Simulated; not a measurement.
# Pt4Pr2, LDA: a self-consistent calculation at fixed positions

Program: an electronic-structure code (development build), plane waves with its own PAW datasets. The cell is a known structure type with other elements put in, then strained and with its atoms displaced. It was generated, and needn't be a real material.

## Input

Lengths are in Å, energies in eV and positions fractional. Keys for the starting density, mixing and convergence are left out.

```yaml
crystal:
  lattice:
    - [-0.002405, 3.655306, 3.754267]
    - [3.822175, -0.050188, 3.802049]
    - [3.800642, 3.681556, -0.028655]
  atoms:
    - { symbol: Pt, position: [0.632198, 0.616366, 0.628687] }
    - { symbol: Pt, position: [0.092369, 0.624677, 0.657122] }
    - { symbol: Pt, position: [0.591295, 0.64537, 0.120594] }
    - { symbol: Pt, position: [0.619676, 0.144456, 0.642596] }
    - { symbol: Pr, position: [0.9667, 0.011185, 0.994015] }
    - { symbol: Pr, position: [0.231121, 0.263073, 0.265216] }
kpoints:
  mp_grid: { grid: [4, 4, 4], shift: [0.0, 0.0, 0.5] }
magnetization:
  spin_polarized: false
scf:
  occupations: { method: fermi_dirac }
  lower_state_search: "off"
hamiltonian:
  pseudopotentials: { kind: paw }
  xc: lda
basis:
  ecutwfc: 420
```

## Result

- Free energy: -62489.2849 eV per cell, -10414.8808 eV per atom (its zero depends on the PAW datasets)
- Energy extrapolated to zero smearing: -62488.9095 eV per cell
- Valence electrons: 98
- k-points at the start of the run: 32
- Spin: not polarised

Electrons near each atom are the smooth valence density's integral over a sphere (radii in Å: Pt 1.40, Pr 1.40). The spheres may overlap, only waves up to 11 Å⁻¹ are summed, and the values aren't ionic charges.

| Atom | Electrons |
|---|---|
| Pt 1 | 17.34 |
| Pt 2 | 17.30 |
| Pt 3 | 17.27 |
| Pt 4 | 17.29 |
| Pr 5 | 10.63 |
| Pr 6 | 10.60 |

Long-wave Fourier components of the smooth valence density, as its integral over the cell times exp(-iG·r), in electrons:

| h k l | d, Å | Re | Im |
|---|---|---|---|
| 0 1 0 | 4.394 | -12.6 | 10.3 |
| 0 0 1 | 4.361 | -8.34 | 15.1 |
| 1 0 0 | 4.320 | -10.5 | 13.2 |
| 1 1 1 | 4.315 | -11.4 | -8.96 |
| 0 1 1 | 3.812 | 2.27 | 0.94 |
| 1 1 0 | 3.792 | -0.37 | 0.49 |
| 1 0 1 | 3.693 | -5.17 | 1.34 |
| 1 2 1 | 2.695 | 9.76 | 2.45 |
| 1 0 -1 | 2.682 | 9.90 | -2.68 |
| 0 1 -1 | 2.673 | 9.04 | 3.85 |
| 1 -1 0 | 2.661 | 8.54 | 1.03 |
| 1 1 2 | 2.644 | 8.31 | -5.47 |
| 2 1 1 | 2.619 | 8.11 | 2.00 |
| 0 2 1 | 2.303 | 16.6 | 12.6 |

This state isn't known to be the ground state.
